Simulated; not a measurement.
# Co2RbO6La7, a composed functional: a self-consistent calculation at fixed positions

Program: an electronic-structure code (development build), plane waves with its own PAW datasets. The cell is a known structure type with other elements put in, at an estimated volume. It was generated, and needn't be a real material.

## Input

Lengths are in Å, energies in eV and positions fractional. Keys for the starting density, mixing and convergence are left out.

```yaml
crystal:
  lattice:
    - [0.0, 4.80918332, 0.0]
    - [5.96037603, -2.40459115, 0.0]
    - [0.21383086, 0.0, -11.77923385]
  atoms:
    - { symbol: Co, position: [0.5833, 0.1666, 0.7589] }
    - { symbol: Co, position: [0.4167, 0.8334, 0.2411] }
    - { symbol: Rb, position: [0.0, 0.0, 0.0] }
    - { symbol: O, position: [0.6755, 0.351, 0.6058] }
    - { symbol: O, position: [0.3245, 0.649, 0.3942] }
    - { symbol: O, position: [0.3158, 0.6316, 0.1069] }
    - { symbol: O, position: [0.6842, 0.3684, 0.8931] }
    - { symbol: La, position: [0.2728, 0.5456, 0.8967] }
    - { symbol: La, position: [0.7272, 0.4544, 0.1033] }
    - { symbol: La, position: [0.5, 0.0, 0.5] }
    - { symbol: La, position: [0.8531, 0.7062, 0.7227] }
    - { symbol: La, position: [0.1469, 0.2938, 0.2773] }
    - { symbol: O, position: [0.417, 0.834, 0.7323] }
    - { symbol: O, position: [0.583, 0.166, 0.2677] }
    - { symbol: La, position: [0.2352, 0.4704, 0.5934] }
    - { symbol: La, position: [0.7648, 0.5296, 0.4066] }
kpoints:
  mp_grid: { grid: [4, 3, 2], shift: [0.5, 0.0, 0.0] }
magnetization:
  spin_polarized: false
scf:
  occupations: { method: fermi_dirac }
  lower_state_search: "off"
hamiltonian:
  pseudopotentials: { kind: paw }
  xc: { exchange: { b88: 0.88, rpbe: 0.12 }, correlation: lyp }
basis:
  ecutwfc: 420
```

## Result

- Free energy: -60841.4622 eV per cell, -3802.5914 eV per atom (its zero depends on the PAW datasets)
- Energy extrapolated to zero smearing: -60841.1702 eV per cell
- Valence electrons: 156
- k-points at the start of the run: 12
- Spin: not polarised

Electrons near each atom are the smooth valence density's integral over a sphere (radii in Å: Co 1.39, Rb 1.40, O 0.95, La 1.40). The spheres may overlap, only waves up to 11 Å⁻¹ are summed, and the values aren't ionic charges.

| Atom | Electrons |
|---|---|
| Co 1 | 16.59 |
| Co 2 | 16.59 |
| Rb 3 | 7.52 |
| O 4 | 5.69 |
| O 5 | 5.69 |
| O 6 | 5.60 |
| O 7 | 5.60 |
| La 8 | 8.35 |
| La 9 | 8.35 |
| La 10 | 8.30 |
| La 11 | 8.41 |
| La 12 | 8.41 |
| O 13 | 5.63 |
| O 14 | 5.63 |
| La 15 | 8.45 |
| La 16 | 8.45 |

Long-wave Fourier components of the smooth valence density, as its integral over the cell times exp(-iG·r), in electrons:

| h k l | d, Å | Re | Im |
|---|---|---|---|
| 0 0 1 | 11.779 | -5.56 | 0.00 |
| 0 1 0 | 5.959 | -14.2 | 0.00 |
| 0 0 2 | 5.890 | -26.2 | 0.00 |
| 0 1 1 | 5.357 | 12.1 | 0.00 |
| 0 1 -1 | 5.279 | -11.9 | 0.00 |
| 1 0 0 | 4.460 | -36.9 | 0.00 |
| 1 -1 0 | 4.460 | -36.9 | 0.00 |
| 0 1 2 | 4.228 | -12.5 | 0.00 |
| 1 0 1 | 4.180 | -8.12 | 0.00 |
| 1 -1 -1 | 4.180 | -8.12 | 0.00 |
| 1 0 -1 | 4.162 | 24.5 | 0.00 |
| 1 -1 1 | 4.162 | 24.5 | 0.00 |
| 0 1 -2 | 4.152 | -18.2 | 0.00 |
| 0 0 3 | 3.926 | 1.44 | 0.00 |

This state isn't known to be the ground state.
